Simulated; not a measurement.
# CsZn4As3, r2SCAN: a self-consistent calculation at fixed positions

Program: an electronic-structure code (development build), plane waves with its own PAW datasets. The cell is strained, with displaced atoms. It was generated, and needn't be a real material.

## Input

Lengths are in Å, energies in eV and positions fractional. Keys for the starting density, mixing and convergence are left out.

```yaml
crystal:
  lattice:
    - [4.184143, -0.005338, -0.001833]
    - [-0.005338, 4.188832, -0.00791]
    - [-0.004636, -0.02001, 10.504896]
  atoms:
    - { symbol: Cs, position: [0.0148, 0.98396, 0.498002] }
    - { symbol: Zn, position: [0.027788, 0.484015, 0.155669] }
    - { symbol: Zn, position: [0.492837, 0.999779, 0.153593] }
    - { symbol: Zn, position: [0.007532, 0.497704, 0.856399] }
    - { symbol: Zn, position: [0.498691, 0.006404, 0.847957] }
    - { symbol: As, position: [0.479611, 0.486652, 0.289209] }
    - { symbol: As, position: [0.49468, 0.506362, 0.708046] }
    - { symbol: As, position: [0.013325, 0.009202, 0.998044] }
kpoints:
  mp_grid: { grid: [4, 4, 2], shift: [0.0, 0.5, 0.0] }
magnetization:
  spin_polarized: false
scf:
  occupations: { method: gaussian, width: 0.1485 }
  lower_state_search: "off"
hamiltonian:
  pseudopotentials: { kind: paw }
  xc: r2scan
basis:
  ecutwfc: 500
```

## Result

- Free energy: -33585.2941 eV per cell, -4198.1618 eV per atom (its zero depends on the PAW datasets)
- Energy extrapolated to zero smearing: -33585.2941 eV per cell
- Valence electrons: 102
- k-points at the start of the run: 16
- Spin: not polarised

Electrons near each atom are the smooth valence density's integral over a sphere (radii in Å: Cs 1.40, Zn 1.40, As 1.40). The spheres may overlap, only waves up to 11 Å⁻¹ are summed, and the values aren't ionic charges.

| Atom | Electrons |
|---|---|
| Cs 1 | 6.73 |
| Zn 2 | 11.30 |
| Zn 3 | 11.28 |
| Zn 4 | 11.27 |
| Zn 5 | 11.26 |
| As 6 | 14.22 |
| As 7 | 14.14 |
| As 8 | 14.36 |

Long-wave Fourier components of the smooth valence density, as its integral over the cell times exp(-iG·r), in electrons:

| h k l | d, Å | Re | Im |
|---|---|---|---|
| 0 0 1 | 10.505 | 25.9 | -0.55 |
| 0 0 2 | 5.252 | -17.4 | 0.62 |
| 0 1 0 | 4.189 | -7.25 | -2.24 |
| 1 0 0 | 4.184 | -7.41 | -6.11 |
| 0 1 -1 | 3.896 | 14.6 | -2.28 |
| 1 0 -1 | 3.888 | 15.6 | -1.38 |
| 1 0 1 | 3.886 | 10.9 | -1.80 |
| 0 1 1 | 3.886 | 11.0 | -1.42 |
| 0 0 3 | 3.502 | -12.1 | 2.86 |
| 0 1 -2 | 3.281 | 31.8 | 0.35 |
| 1 0 -2 | 3.274 | 34.2 | -0.02 |
| 1 0 2 | 3.271 | 32.6 | 2.30 |
| 0 1 2 | 3.269 | 32.3 | 0.90 |
| 1 -1 0 | 2.964 | -0.21 | 2.39 |

This state isn't known to be the ground state.
